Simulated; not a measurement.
# Eu2VO4, PBE +U: a self-consistent calculation at fixed positions

Program: an electronic-structure code (development build), plane waves with its own PAW datasets. The cell is a known structure type with other elements put in, at an estimated volume. It was generated, and needn't be a real material.

## Input

Lengths are in Å, energies in eV and positions fractional. Keys for the starting density, mixing and convergence are left out.

```yaml
crystal:
  lattice:
    - [0.0, 4.00888738, 0.0]
    - [4.00888738, 0.0, 0.0]
    - [2.00444369, 2.00444369, -6.17942237]
  atoms:
    - { symbol: Eu, position: [0.35124, 0.35124, 0.29752] }
    - { symbol: Eu, position: [0.64876, 0.64876, 0.70248] }
    - { symbol: V, position: [0.0, 0.0, 0.0] }
    - { symbol: O, position: [0.5, 0.0, 0.0] }
    - { symbol: O, position: [0.0, 0.5, 0.0] }
    - { symbol: O, position: [0.75, 0.25, 0.5] }
    - { symbol: O, position: [0.25, 0.75, 0.5] }
kpoints:
  mp_grid: { grid: [5, 5, 3], shift: [0.0, 0.0, 0.0] }
magnetization:
  spin_polarized: true
scf:
  occupations: { method: fermi_dirac }
hamiltonian:
  pseudopotentials: { kind: paw }
  xc: pbe
  hubbard:
    projectors: all-electron-ortho-atomic
    sites:
      - { species: Eu, l: f, u_eff: 5.28 }
      - { species: V, l: d, u_eff: 1.19 }
basis:
  ecutwfc: 420
```

## Result

- Free energy: -22720.6774 eV per cell, -3245.8111 eV per atom (its zero depends on the PAW datasets)
- Energy extrapolated to zero smearing: -22720.6176 eV per cell
- Valence electrons: 71
- k-points at the start of the run: 24
- Spin: collinear
- Total spin moment of the cell: about 15.0 μB

Electrons near each atom are the smooth valence density's integral over a sphere (radii in Å: Eu 1.40, V 1.40, O 0.95). The spheres may overlap, only waves up to 11 Å⁻¹ are summed, and the values aren't ionic charges. The spin moments are the program's own, from other spheres that don't overlap.

| Atom | Electrons | Spin moment, μB |
|---|---|---|
| Eu 1 | 14.73 | 6.10 |
| Eu 2 | 14.73 | 6.10 |
| V 3 | 12.48 | 1.79 |
| O 4 | 5.68 | -0.11 |
| O 5 | 5.68 | -0.11 |
| O 6 | 5.67 | -0.05 |
| O 7 | 5.67 | -0.05 |

Long-wave Fourier components of the smooth valence density, as its integral over the cell times exp(-iG·r), in electrons:

| h k l | d, Å | Re | Im |
|---|---|---|---|
| 0 0 1 | 6.179 | 2.70 | 0.00 |
| 0 1 0 | 3.813 | -4.15 | 0.00 |
| 0 1 1 | 3.813 | -4.15 | 0.00 |
| 1 0 0 | 3.813 | -4.15 | 0.00 |
| 1 0 1 | 3.813 | -4.15 | 0.00 |
| 0 0 2 | 3.090 | 10.6 | 0.00 |
| 0 1 2 | 2.873 | 25.5 | 0.00 |
| 0 1 -1 | 2.873 | 25.5 | 0.00 |
| 1 0 2 | 2.873 | 25.5 | 0.00 |
| 1 0 -1 | 2.873 | 25.5 | 0.00 |
| 1 1 1 | 2.835 | 8.72 | 0.00 |
| 1 -1 0 | 2.835 | 8.72 | 0.00 |
| 1 1 0 | 2.576 | 2.67 | 0.00 |
| 1 1 2 | 2.576 | 2.67 | 0.00 |

This state isn't known to be the ground state.
